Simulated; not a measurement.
# K2F6RuNa, r2SCAN: a self-consistent calculation at fixed positions

Program: an electronic-structure code (development build), plane waves with its own PAW datasets. The cell is a known structure type with other elements put in, then strained and with its atoms displaced. It was generated, and needn't be a real material.

## Input

Lengths are in Å, energies in eV and positions fractional. Keys for the starting density, mixing and convergence are left out.

```yaml
crystal:
  lattice:
    - [-0.032651, 4.268545, 4.241823]
    - [4.057144, 0.107389, 4.101784]
    - [4.242585, 4.313948, -0.078053]
  atoms:
    - { symbol: K, position: [0.256673, 0.26052, 0.226898] }
    - { symbol: K, position: [0.724205, 0.745262, 0.751535] }
    - { symbol: F, position: [0.742268, 0.238243, 0.233971] }
    - { symbol: F, position: [0.255217, 0.768867, 0.221142] }
    - { symbol: F, position: [0.240483, 0.766565, 0.767967] }
    - { symbol: F, position: [0.760629, 0.234591, 0.744757] }
    - { symbol: F, position: [0.254445, 0.21775, 0.773092] }
    - { symbol: F, position: [0.762758, 0.755256, 0.230051] }
    - { symbol: Ru, position: [0.970101, 0.035111, 0.996733] }
    - { symbol: Na, position: [0.512396, 0.502334, 0.473967] }
kpoints:
  mp_grid: { grid: [4, 4, 4], shift: [0.0, 0.5, 0.5] }
magnetization:
  spin_polarized: false
scf:
  occupations: { method: fermi_dirac }
  lower_state_search: "off"
hamiltonian:
  pseudopotentials: { kind: paw }
  xc: r2scan
basis:
  ecutwfc: 500
```

## Result

- Free energy: -15330.8389 eV per cell, -1533.0839 eV per atom (its zero depends on the PAW datasets)
- Energy extrapolated to zero smearing: -15330.7136 eV per cell
- Valence electrons: 85
- k-points at the start of the run: 32
- Spin: not polarised

Electrons near each atom are the smooth valence density's integral over a sphere (radii in Å: K 1.40, F 0.96, Ru 1.40, Na 1.40). The spheres may overlap, only waves up to 11 Å⁻¹ are summed, and the values aren't ionic charges.

| Atom | Electrons |
|---|---|
| K 1 | 7.80 |
| K 2 | 7.81 |
| F 3 | 6.81 |
| F 4 | 6.71 |
| F 5 | 6.72 |
| F 6 | 6.75 |
| F 7 | 6.74 |
| F 8 | 6.73 |
| Ru 9 | 15.42 |
| Na 10 | 8.63 |

Long-wave Fourier components of the smooth valence density, as its integral over the cell times exp(-iG·r), in electrons:

| h k l | d, Å | Re | Im |
|---|---|---|---|
| 0 0 1 | 4.974 | 10.3 | -0.83 |
| 1 0 0 | 4.902 | 3.99 | 2.77 |
| 1 1 1 | 4.850 | 8.29 | -0.49 |
| 0 1 0 | 4.687 | 7.89 | -2.39 |
| 1 0 1 | 4.235 | 18.8 | 0.56 |
| 1 1 0 | 4.206 | 19.2 | -2.28 |
| 0 1 1 | 4.160 | 19.0 | 0.53 |
| 1 0 -1 | 3.038 | 15.0 | -2.00 |
| 1 1 2 | 3.024 | 15.5 | 1.58 |
| 2 1 1 | 3.009 | 14.6 | 4.67 |
| 0 1 -1 | 2.961 | 15.1 | -4.11 |
| 1 -1 0 | 2.914 | 14.0 | 2.22 |
| 1 2 1 | 2.883 | 14.7 | -1.81 |
| 1 0 2 | 2.576 | 4.35 | -0.12 |

This state isn't known to be the ground state.
